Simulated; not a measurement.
# CuO, a composed functional: a self-consistent calculation at fixed positions

Program: an electronic-structure code (development build), plane waves with its own PAW datasets. The system is an isolated atom, molecule or cluster in a periodic box.

## Input

Lengths are in Å, energies in eV and positions fractional. Keys for the starting density, mixing and convergence are left out.

```yaml
crystal:
  lattice:
    - [11.427964, 0.0, 0.0]
    - [0.0, 10.45339, 0.0]
    - [0.0, 0.0, 9.18189]
  atoms:
    - { symbol: Cu, position: [0.355283, 0.077067, 0.979763] }
    - { symbol: O, position: [0.302498, 0.882957, 0.008215] }
kpoints:
  mp_grid: { grid: [1, 1, 1], shift: [0.0, 0.0, 0.0] }
magnetization:
  spin_polarized: false
scf:
  occupations: { method: fermi_dirac }
  lower_state_search: "off"
hamiltonian:
  pseudopotentials: { kind: paw }
  xc: { exchange: { rpw86: 0.5, rpbe: 0.5 }, correlation: pbesol }
basis:
  ecutwfc: 420
```

## Result

- Free energy: -7213.4497 eV per cell, -3606.7248 eV per atom (its zero depends on the PAW datasets)
- Energy extrapolated to zero smearing: -7213.3362 eV per cell
- Valence electrons: 25
- k-points at the start of the run: 1
- Spin: not polarised

Electrons near each atom are the smooth valence density's integral over a sphere (radii in Å: Cu 1.40, O 0.95). The spheres may overlap, only waves up to 11 Å⁻¹ are summed, and the values aren't ionic charges.

| Atom | Electrons |
|---|---|
| Cu 1 | 17.88 |
| O 2 | 5.22 |

Long-wave Fourier components of the smooth valence density, as its integral over the cell times exp(-iG·r), in electrons:

| h k l | d, Å | Re | Im |
|---|---|---|---|
| 1 0 0 | 11.428 | -13.2 | -20.3 |
| 0 1 0 | 10.453 | 20.7 | -4.23 |
| 0 0 1 | 9.182 | 24.0 | 1.96 |
| 1 1 0 | 7.713 | -13.8 | -13.0 |
| 1 -1 0 | 7.713 | -8.45 | -20.4 |
| 1 0 1 | 7.158 | -11.2 | -20.7 |
| 1 0 -1 | 7.158 | -14.2 | -18.2 |
| 0 1 1 | 6.899 | 21.1 | -2.37 |
| 0 1 -1 | 6.899 | 18.7 | -5.86 |
| 1 1 1 | 5.906 | -12.7 | -14.5 |
| 1 1 -1 | 5.906 | -14.0 | -10.3 |
| 1 -1 1 | 5.906 | -6.09 | -19.8 |
| 1 -1 -1 | 5.906 | -10.1 | -19.5 |
| 2 0 0 | 5.714 | -8.75 | 20.2 |

This state isn't known to be the ground state.
